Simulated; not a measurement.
# Mg4S4, r2SCAN: a self-consistent calculation at fixed positions

Program: an electronic-structure code (development build), plane waves with its own PAW datasets. The cell is strained, with displaced atoms. It was generated, and needn't be a real material.

## Input

Lengths are in Å, energies in eV and positions fractional. Keys for the starting density, mixing and convergence are left out.

```yaml
crystal:
  lattice:
    - [-2.641343, 0.028949, 2.559194]
    - [2.697228, -5.254437, 2.557181]
    - [2.593372, 5.208478, 2.569119]
  atoms:
    - { symbol: Mg, position: [0.03334, 0.024498, 0.016648] }
    - { symbol: Mg, position: [0.00442, 0.501554, 0.456302] }
    - { symbol: Mg, position: [0.429373, 0.033322, 0.5156] }
    - { symbol: Mg, position: [0.458749, 0.492487, 0.021973] }
    - { symbol: S, position: [0.900459, 0.285678, 0.810664] }
    - { symbol: S, position: [0.985528, 0.78924, 0.249207] }
    - { symbol: S, position: [0.476228, 0.266368, 0.208506] }
    - { symbol: S, position: [0.469049, 0.703867, 0.728417] }
kpoints:
  mp_grid: { grid: [5, 3, 3], shift: [0.5, 0.0, 0.5] }
magnetization:
  spin_polarized: false
scf:
  occupations: { method: methfessel_paxton, width: 0.2946 }
  lower_state_search: "off"
hamiltonian:
  pseudopotentials: { kind: paw }
  xc: r2scan
basis:
  ecutwfc: 500
```

## Result

- Free energy: -11340.0861 eV per cell, -1417.5108 eV per atom (its zero depends on the PAW datasets)
- Energy extrapolated to zero smearing: -11340.0861 eV per cell
- Valence electrons: 64
- k-points at the start of the run: 23
- Spin: not polarised

Electrons near each atom are the smooth valence density's integral over a sphere (radii in Å: Mg 1.40, S 1.32). The spheres may overlap, only waves up to 11 Å⁻¹ are summed, and the values aren't ionic charges.

| Atom | Electrons |
|---|---|
| Mg 1 | 9.13 |
| Mg 2 | 8.98 |
| Mg 3 | 8.79 |
| Mg 4 | 9.41 |
| S 5 | 5.54 |
| S 6 | 5.50 |
| S 7 | 5.67 |
| S 8 | 5.42 |

Long-wave Fourier components of the smooth valence density, as its integral over the cell times exp(-iG·r), in electrons:

| h k l | d, Å | Re | Im |
|---|---|---|---|
| 0 1 0 | 6.056 | -2.18 | -3.62 |
| 0 0 1 | 5.987 | 2.78 | -3.77 |
| 0 1 -1 | 5.231 | -0.29 | -3.99 |
| 0 1 1 | 3.681 | -0.52 | -2.07 |
| 1 0 0 | 3.676 | 0.23 | -5.92 |
| 1 -1 0 | 3.192 | 1.18 | -3.92 |
| 0 2 -1 | 3.166 | -3.56 | 4.97 |
| 1 0 -1 | 3.156 | 1.59 | 3.64 |
| 0 1 -2 | 3.137 | 0.91 | 0.99 |
| 1 0 1 | 3.109 | -1.27 | -2.53 |
| 1 1 0 | 3.095 | 2.27 | -1.21 |
| 1 -1 1 | 3.029 | 16.7 | 1.16 |
| 0 2 0 | 3.028 | 17.4 | -2.90 |
| 0 0 2 | 2.994 | 17.0 | -1.33 |

This state isn't known to be the ground state.
